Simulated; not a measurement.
# Pd4Nd2, r2SCAN: a self-consistent calculation at fixed positions

Program: an electronic-structure code (development build), plane waves with its own PAW datasets. The cell is a known structure type with other elements put in, then strained and with its atoms displaced. It was generated, and needn't be a real material.

## Input

Lengths are in Å, energies in eV and positions fractional. Keys for the starting density, mixing and convergence are left out.

```yaml
crystal:
  lattice:
    - [-0.045586, 4.096165, -0.03334]
    - [3.930544, -0.045586, 0.114942]
    - [1.752912, 2.080275, -6.766962]
  atoms:
    - { symbol: Pd, position: [0.414713, 0.391318, 0.169905] }
    - { symbol: Pd, position: [0.174354, 0.664623, 0.639107] }
    - { symbol: Pd, position: [0.30844, 0.849752, 0.32023] }
    - { symbol: Pd, position: [0.609477, 0.591196, 0.804488] }
    - { symbol: Nd, position: [0.003992, 0.95213, 0.00442] }
    - { symbol: Nd, position: [0.721852, 0.236267, 0.500048] }
kpoints:
  mp_grid: { grid: [5, 5, 3], shift: [0.5, 0.0, 0.5] }
magnetization:
  spin_polarized: false
scf:
  occupations: { method: fermi_dirac }
  lower_state_search: standard
hamiltonian:
  pseudopotentials: { kind: paw }
  xc: r2scan
basis:
  ecutwfc: 500
```

## Result

- Free energy: -42627.6115 eV per cell, -7104.6019 eV per atom (its zero depends on the PAW datasets)
- Energy extrapolated to zero smearing: -42627.2230 eV per cell
- Valence electrons: 100
- k-points at the start of the run: 38
- Spin: not polarised

Electrons near each atom are the smooth valence density's integral over a sphere (radii in Å: Pd 1.40, Nd 1.40). The spheres may overlap, only waves up to 11 Å⁻¹ are summed, and the values aren't ionic charges.

| Atom | Electrons |
|---|---|
| Pd 1 | 18.07 |
| Pd 2 | 18.09 |
| Pd 3 | 18.33 |
| Pd 4 | 17.86 |
| Nd 5 | 11.58 |
| Nd 6 | 11.66 |

Long-wave Fourier components of the smooth valence density, as its integral over the cell times exp(-iG·r), in electrons:

| h k l | d, Å | Re | Im |
|---|---|---|---|
| 0 0 1 | 6.799 | -4.12 | -1.47 |
| 1 0 1 | 3.938 | -17.9 | 13.7 |
| 1 0 0 | 3.905 | -14.1 | -15.2 |
| 0 1 0 | 3.829 | -12.3 | 15.7 |
| 0 1 1 | 3.715 | -13.9 | -17.2 |
| 0 0 2 | 3.399 | -12.0 | -5.87 |
| 1 0 2 | 3.062 | 8.09 | 6.57 |
| 0 1 -1 | 3.054 | 10.7 | 9.02 |
| 1 0 -1 | 3.016 | 12.3 | -3.70 |
| 0 1 2 | 2.887 | 8.02 | -0.96 |
| 1 -1 0 | 2.865 | -0.07 | -7.66 |
| 1 1 1 | 2.803 | 0.12 | -1.78 |
| 1 -1 1 | 2.691 | 27.4 | 0.03 |
| 1 1 0 | 2.619 | 28.2 | 2.84 |

This state isn't known to be the ground state.
